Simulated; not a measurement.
# O8H4P2Cs2, PBE: a self-consistent calculation at fixed positions

Program: an electronic-structure code (development build), plane waves with its own PAW datasets. The cell matches entry 1530363 of the Crystallography Open Database, at 0.972 times its volume per atom.

## Input

Lengths are in Å, energies in eV and positions fractional. Keys for the starting density, mixing and convergence are left out.

```yaml
crystal:
  lattice:
    - [7.837649, 0.0, 0.0]
    - [0.0, 6.323017, 0.0]
    - [-1.472214, 0.0, 4.604718]
  atoms:
    - { symbol: O, position: [0.3222, 0.75, 0.8447] }
    - { symbol: O, position: [0.6778, 0.25, 0.1553] }
    - { symbol: H, position: [0.348, 0.75, 0.195] }
    - { symbol: H, position: [0.652, 0.25, 0.805] }
    - { symbol: P, position: [0.237, 0.75, 0.5293] }
    - { symbol: P, position: [0.763, 0.25, 0.4707] }
    - { symbol: O, position: [0.3898, 0.75, 0.3874] }
    - { symbol: O, position: [0.6102, 0.25, 0.6126] }
    - { symbol: H, position: [0.0, 0.5, 0.5] }
    - { symbol: H, position: [0.0, 0.0, 0.5] }
    - { symbol: O, position: [0.1266, 0.554, 0.4178] }
    - { symbol: O, position: [0.8734, 0.054, 0.5822] }
    - { symbol: O, position: [0.8734, 0.446, 0.5822] }
    - { symbol: O, position: [0.1266, 0.946, 0.4178] }
    - { symbol: Cs, position: [0.26569, 0.25, 0.0354] }
    - { symbol: Cs, position: [0.73431, 0.75, 0.9646] }
kpoints:
  mp_grid: { grid: [3, 3, 4], shift: [0.5, 0.0, 0.5] }
magnetization:
  spin_polarized: false
scf:
  occupations: { method: fermi_dirac }
  lower_state_search: "off"
hamiltonian:
  pseudopotentials: { kind: paw }
  xc: pbe
basis:
  ecutwfc: 420
```

## Result

- Free energy: -17464.0931 eV per cell, -1091.5058 eV per atom (its zero depends on the PAW datasets)
- Energy extrapolated to zero smearing: -17464.0931 eV per cell
- Valence electrons: 80
- k-points at the start of the run: 12
- Spin: not polarised

Electrons near each atom are the smooth valence density's integral over a sphere (radii in Å: O 0.95, H 0.66, P 1.39, Cs 1.40). The spheres may overlap, only waves up to 11 Å⁻¹ are summed, and the values aren't ionic charges.

| Atom | Electrons |
|---|---|
| O 1 | 5.97 |
| O 2 | 5.97 |
| H 3 | 1.30 |
| H 4 | 1.30 |
| P 5 | 10.43 |
| P 6 | 10.43 |
| O 7 | 6.15 |
| O 8 | 6.15 |
| H 9 | 0.78 |
| H 10 | 0.78 |
| O 11 | 5.98 |
| O 12 | 5.98 |
| O 13 | 5.98 |
| O 14 | 5.98 |
| Cs 15 | 6.70 |
| Cs 16 | 6.70 |

Long-wave Fourier components of the smooth valence density, as its integral over the cell times exp(-iG·r), in electrons:

| h k l | d, Å | Re | Im |
|---|---|---|---|
| 1 0 0 | 7.465 | 2.15 | 0.00 |
| 1 1 0 | 4.825 | 18.0 | 0.00 |
| 1 -1 0 | 4.825 | -18.0 | 0.00 |
| 0 0 1 | 4.605 | -16.9 | 0.00 |
| 1 0 -1 | 4.594 | -6.29 | 0.00 |
| 2 0 0 | 3.733 | -16.9 | 0.00 |
| 0 1 1 | 3.722 | -0.17 | 0.00 |
| 0 1 -1 | 3.722 | 0.17 | 0.00 |
| 1 1 -1 | 3.716 | -16.8 | 0.00 |
| 1 -1 -1 | 3.716 | 16.8 | 0.00 |
| 1 0 1 | 3.475 | -16.5 | 0.00 |
| 2 0 -1 | 3.461 | -0.72 | 0.00 |
| 2 1 0 | 3.214 | -9.57 | 0.00 |
| 2 -1 0 | 3.214 | 9.57 | 0.00 |

This state isn't known to be the ground state.
